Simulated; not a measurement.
# Fe2O6Pb2, r2SCAN: a self-consistent calculation at fixed positions

Program: an electronic-structure code (development build), plane waves with its own PAW datasets. The cell is a known structure type with other elements put in, at an estimated volume. It was generated, and needn't be a real material.

## Input

Lengths are in Å, energies in eV and positions fractional. Keys for the starting density, mixing and convergence are left out.

```yaml
crystal:
  lattice:
    - [0.0, 3.96112432, 3.96112432]
    - [3.96112432, 0.0, 3.96112432]
    - [3.96112432, 3.96112432, 0.0]
  atoms:
    - { symbol: Fe, position: [0.0, 0.0, 0.0], spin: 4.0 }
    - { symbol: Fe, position: [0.5, 0.5, 0.5], spin: 4.0 }
    - { symbol: O, position: [0.75, 0.25, 0.25] }
    - { symbol: O, position: [0.25, 0.75, 0.75] }
    - { symbol: O, position: [0.25, 0.75, 0.25] }
    - { symbol: O, position: [0.75, 0.25, 0.75] }
    - { symbol: O, position: [0.25, 0.25, 0.75] }
    - { symbol: O, position: [0.75, 0.75, 0.25] }
    - { symbol: Pb, position: [0.25, 0.25, 0.25] }
    - { symbol: Pb, position: [0.75, 0.75, 0.75] }
kpoints:
  mp_grid: { grid: [4, 4, 4], shift: [0.0, 0.0, 0.0] }
magnetization:
  spin_polarized: true
scf:
  occupations: { method: fermi_dirac }
hamiltonian:
  pseudopotentials: { kind: paw }
  xc: r2scan
basis:
  ecutwfc: 500
```

## Result

- Free energy: -36222.3708 eV per cell, -3622.2371 eV per atom (its zero depends on the PAW datasets)
- Energy extrapolated to zero smearing: -36222.3324 eV per cell
- Valence electrons: 96
- k-points at the start of the run: 8
- Spin: collinear
- Total spin moment of the cell: about 8.0 μB

Electrons near each atom are the smooth valence density's integral over a sphere (radii in Å: Fe 1.40, O 0.95, Pb 1.40). The spheres may overlap, only waves up to 11 Å⁻¹ are summed, and the values aren't ionic charges. The spin moments are the program's own, from other spheres that don't overlap.

| Atom | Electrons | Spin moment, μB |
|---|---|---|
| Fe 1 | 16.00 | 3.32 |
| Fe 2 | 16.00 | 3.32 |
| O 3 | 5.63 | 0.13 |
| O 4 | 5.63 | 0.13 |
| O 5 | 5.63 | 0.13 |
| O 6 | 5.63 | 0.13 |
| O 7 | 5.63 | 0.13 |
| O 8 | 5.63 | 0.13 |
| Pb 9 | 11.74 | 0.02 |
| Pb 10 | 11.74 | 0.02 |

Long-wave Fourier components of the smooth valence density, as its integral over the cell times exp(-iG·r), in electrons:

| h k l | d, Å | Re | Im |
|---|---|---|---|
| 0 1 1 | 3.961 | 16.8 | 0.00 |
| 1 0 1 | 3.961 | 16.8 | 0.00 |
| 1 1 0 | 3.961 | 16.8 | 0.00 |
| 1 1 2 | 2.801 | 26.6 | 0.00 |
| 1 2 1 | 2.801 | 26.6 | 0.00 |
| 1 -1 0 | 2.801 | 26.6 | 0.00 |
| 2 1 1 | 2.801 | 26.6 | 0.00 |
| 0 1 -1 | 2.801 | 26.6 | 0.00 |
| 1 0 -1 | 2.801 | 26.6 | 0.00 |
| 2 2 2 | 2.287 | -13.4 | 0.00 |
| 0 0 2 | 2.287 | -13.4 | 0.00 |
| 0 2 0 | 2.287 | -13.4 | 0.00 |
| 2 0 0 | 2.287 | -13.4 | 0.00 |
| 0 2 2 | 1.981 | 42.7 | 0.00 |

This state isn't known to be the ground state.
